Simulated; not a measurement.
# Co2SbS2, PBE: a self-consistent calculation at fixed positions

Program: an electronic-structure code (development build), plane waves with its own PAW datasets. The cell is a crystal's, with a point defect. It was generated, and needn't be a real material.

## Input

Lengths are in Å, energies in eV and positions fractional. Keys for the starting density, mixing and convergence are left out.

```yaml
crystal:
  lattice:
    - [4.87296, 0.017439, -0.017542]
    - [0.020943, 5.81872, -0.007654]
    - [-0.012988, -0.004719, 3.5941]
  atoms:
    - { symbol: Co, position: [0.273235, 0.988718, 0.008781] }
    - { symbol: Co, position: [0.717661, 0.50533, 0.508001] }
    - { symbol: Sb, position: [0.95418, 0.871091, 0.474657] }
    - { symbol: S, position: [0.464917, 0.616275, 0.008148] }
    - { symbol: S, position: [0.524577, 0.134176, 0.498919] }
kpoints:
  mp_grid: { grid: [4, 3, 5], shift: [0.5, 0.5, 0.5] }
magnetization:
  spin_polarized: false
scf:
  occupations: { method: fermi_dirac, width: 0.1202 }
hamiltonian:
  pseudopotentials: { kind: paw }
  xc: pbe
basis:
  ecutwfc: 420
```

## Result

- Free energy: -18540.5877 eV per cell, -3708.1175 eV per atom (its zero depends on the PAW datasets)
- Energy extrapolated to zero smearing: -18540.4760 eV per cell
- Valence electrons: 61
- k-points at the start of the run: 30
- Spin: not polarised

Electrons near each atom are the smooth valence density's integral over a sphere (radii in Å: Co 1.39, Sb 1.40, S 1.32). The spheres may overlap, only waves up to 11 Å⁻¹ are summed, and the values aren't ionic charges.

| Atom | Electrons |
|---|---|
| Co 1 | 16.85 |
| Co 2 | 16.70 |
| Sb 3 | 13.21 |
| S 4 | 5.28 |
| S 5 | 5.38 |

Long-wave Fourier components of the smooth valence density, as its integral over the cell times exp(-iG·r), in electrons:

| h k l | d, Å | Re | Im |
|---|---|---|---|
| 0 1 0 | 5.819 | 8.34 | 10.5 |
| 1 0 0 | 4.873 | -2.43 | 2.89 |
| 1 1 0 | 3.749 | 7.21 | -16.9 |
| 1 -1 0 | 3.723 | 8.64 | -31.5 |
| 0 0 1 | 3.594 | -9.91 | -1.87 |
| 0 1 -1 | 3.061 | 14.4 | 0.03 |
| 0 1 1 | 3.054 | 16.6 | -4.43 |
| 0 2 0 | 2.909 | 24.2 | 4.66 |
| 1 0 -1 | 2.902 | -6.37 | -26.4 |
| 1 0 1 | 2.882 | -8.21 | -28.7 |
| 1 1 -1 | 2.604 | -4.46 | -8.95 |
| 1 -1 -1 | 2.591 | -8.76 | 7.39 |
| 1 1 1 | 2.585 | -2.55 | -9.87 |
| 1 -1 1 | 2.581 | -10.0 | 5.69 |

This state isn't known to be the ground state.
